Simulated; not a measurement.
# K2In2Te4, PBEsol: a self-consistent calculation at fixed positions

Program: an electronic-structure code (development build), plane waves with its own PAW datasets. The cell is strained, with displaced atoms. It was generated, and needn't be a real material.

## Input

Lengths are in Å, energies in eV and positions fractional. Keys for the starting density, mixing and convergence are left out.

```yaml
crystal:
  lattice:
    - [-4.354412, 4.324735, 3.682167]
    - [4.345452, -4.315008, 3.660194]
    - [4.295552, 4.256147, -3.67073]
  atoms:
    - { symbol: K, position: [0.251948, 0.243946, 0.000651] }
    - { symbol: K, position: [0.77063, 0.759364, 0.015394] }
    - { symbol: In, position: [0.748693, 0.253843, 0.508858] }
    - { symbol: In, position: [0.245535, 0.738573, 0.508438] }
    - { symbol: Te, position: [0.175731, 0.330383, 0.517734] }
    - { symbol: Te, position: [0.313323, 0.826209, 0.159604] }
    - { symbol: Te, position: [0.825127, 0.671452, 0.498848] }
    - { symbol: Te, position: [0.673369, 0.169778, 0.849689] }
kpoints:
  mp_grid: { grid: [3, 3, 3], shift: [0.0, 0.5, 0.5] }
magnetization:
  spin_polarized: false
scf:
  occupations: { method: fermi_dirac, width: 0.0444 }
  lower_state_search: "off"
hamiltonian:
  pseudopotentials: { kind: paw }
  xc: pbesol
basis:
  ecutwfc: 420
```

## Result

- Free energy: -41694.2569 eV per cell, -5211.7821 eV per atom (its zero depends on the PAW datasets)
- Energy extrapolated to zero smearing: -41694.2569 eV per cell
- Valence electrons: 108
- k-points at the start of the run: 14
- Spin: not polarised

Electrons near each atom are the smooth valence density's integral over a sphere (radii in Å: K 1.40, In 1.40, Te 1.40). The spheres may overlap, only waves up to 11 Å⁻¹ are summed, and the values aren't ionic charges.

| Atom | Electrons |
|---|---|
| K 1 | 7.82 |
| K 2 | 7.82 |
| In 3 | 11.47 |
| In 4 | 11.49 |
| Te 5 | 14.16 |
| Te 6 | 14.14 |
| Te 7 | 14.16 |
| Te 8 | 14.15 |

Long-wave Fourier components of the smooth valence density, as the integral over the cell of the density times exp(-iG·r), in electrons:

| h k l | d, Å | Re | Im |
|---|---|---|---|
| 1 -1 0 | 6.130 | -19.2 | -1.55 |
| 0 0 1 | 6.047 | -19.1 | 1.42 |
| 1 0 -1 | 5.602 | 0.11 | 0.28 |
| 0 1 0 | 5.588 | -0.50 | 0.21 |
| 1 0 0 | 5.586 | 1.79 | -0.58 |
| 0 1 -1 | 5.571 | 0.00 | 0.09 |
| 1 -1 -1 | 4.320 | 7.18 | -0.61 |
| 1 -1 1 | 4.290 | 2.57 | -1.84 |
| 1 1 -1 | 3.671 | 15.0 | 1.50 |
| 2 -1 -1 | 3.435 | -32.7 | -2.32 |
| 1 -2 0 | 3.426 | -29.8 | -0.43 |
| 2 -1 0 | 3.424 | 29.9 | 0.48 |
| 1 -2 1 | 3.414 | 27.9 | -0.88 |
| 1 0 -2 | 3.402 | 31.9 | 3.26 |

This state isn't known to be the ground state.
